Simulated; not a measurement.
# Cu2S2N, a composed functional: a self-consistent calculation at fixed positions

Program: an electronic-structure code (development build), plane waves with its own PAW datasets. The cell is a known structure type with other elements put in, at an estimated volume. It was generated, and needn't be a real material.

## Input

Lengths are in Å, energies in eV and positions fractional. Keys for the starting density, mixing and convergence are left out.

```yaml
crystal:
  lattice:
    - [1.616645, 2.800104, 0.0]
    - [-1.616645, 2.800104, 0.0]
    - [0.0, -1.866736, 8.382783]
  atoms:
    - { symbol: Cu, position: [0.374, 0.374, 0.122], spin: 1.0 }
    - { symbol: Cu, position: [0.626, 0.626, 0.878], spin: -1.0 }
    - { symbol: S, position: [0.23, 0.23, 0.69], spin: 0.0 }
    - { symbol: S, position: [0.77, 0.77, 0.31], spin: 0.0 }
    - { symbol: "N", position: [0.0, 0.0, 0.0], spin: 0.0 }
kpoints:
  mp_grid: { grid: [4, 4, 1], shift: [0, 0, 0] }
magnetization:
  spin_polarized: true
scf:
  occupations: { method: fermi_dirac }
hamiltonian:
  pseudopotentials: { kind: paw }
  xc: { preset: r2scan0, exx: 0.07 }
basis:
  ecutwfc: 500
```

## Result

The hybrid ran on the mesh above. Its free energy and density were then corrected to a 6×6×2 mesh, by adding the change that an r2SCAN run showed between the two meshes.

- Free energy: -15453.6327 eV per cell, -3090.7265 eV per atom (its zero depends on the PAW datasets)
- Valence electrons: 55
- k-points at the start of the run: 7
- Spin: collinear
- Total spin moment of the cell: about -0.4 μB

Electrons near each atom are the smooth valence density's integral over a sphere (radii in Å: Cu 1.40, S 1.32, N 1.02). The spheres may overlap, only waves up to 11 Å⁻¹ are summed, and the values aren't ionic charges. The spin moments are the program's own, from other spheres that don't overlap.

| Atom | Electrons | Spin moment, μB |
|---|---|---|
| Cu 1 | 18.80 | -0.19 |
| Cu 2 | 18.80 | 0.13 |
| S 3 | 5.08 | 0.01 |
| S 4 | 5.08 | -0.10 |
| N 5 | 4.72 | -0.14 |

Long-wave Fourier components of the smooth valence density, as its integral over the cell times exp(-iG·r), in electrons:

| h k l | d, Å | Re | Im |
|---|---|---|---|
| 0 0 1 | 8.383 | 27.0 | 0.00 |
| 0 0 2 | 4.191 | -0.35 | 0.00 |
| 0 0 3 | 2.794 | -11.7 | 0.00 |
| 0 1 0 | 2.783 | -16.0 | 0.00 |
| 1 1 -1 | 2.783 | -16.0 | 0.00 |
| 1 0 0 | 2.783 | -16.0 | 0.00 |
| 0 1 -1 | 2.733 | -1.36 | 0.00 |
| 1 1 0 | 2.733 | -1.36 | 0.00 |
| 1 0 -1 | 2.733 | -1.36 | 0.00 |
| 0 1 1 | 2.558 | -20.7 | 0.00 |
| 1 0 1 | 2.558 | -20.7 | 0.00 |
| 1 1 -2 | 2.558 | -20.7 | 0.00 |
| 0 1 -2 | 2.446 | 22.5 | 0.00 |
| 1 0 -2 | 2.446 | 22.5 | 0.00 |

This state isn't known to be the ground state.
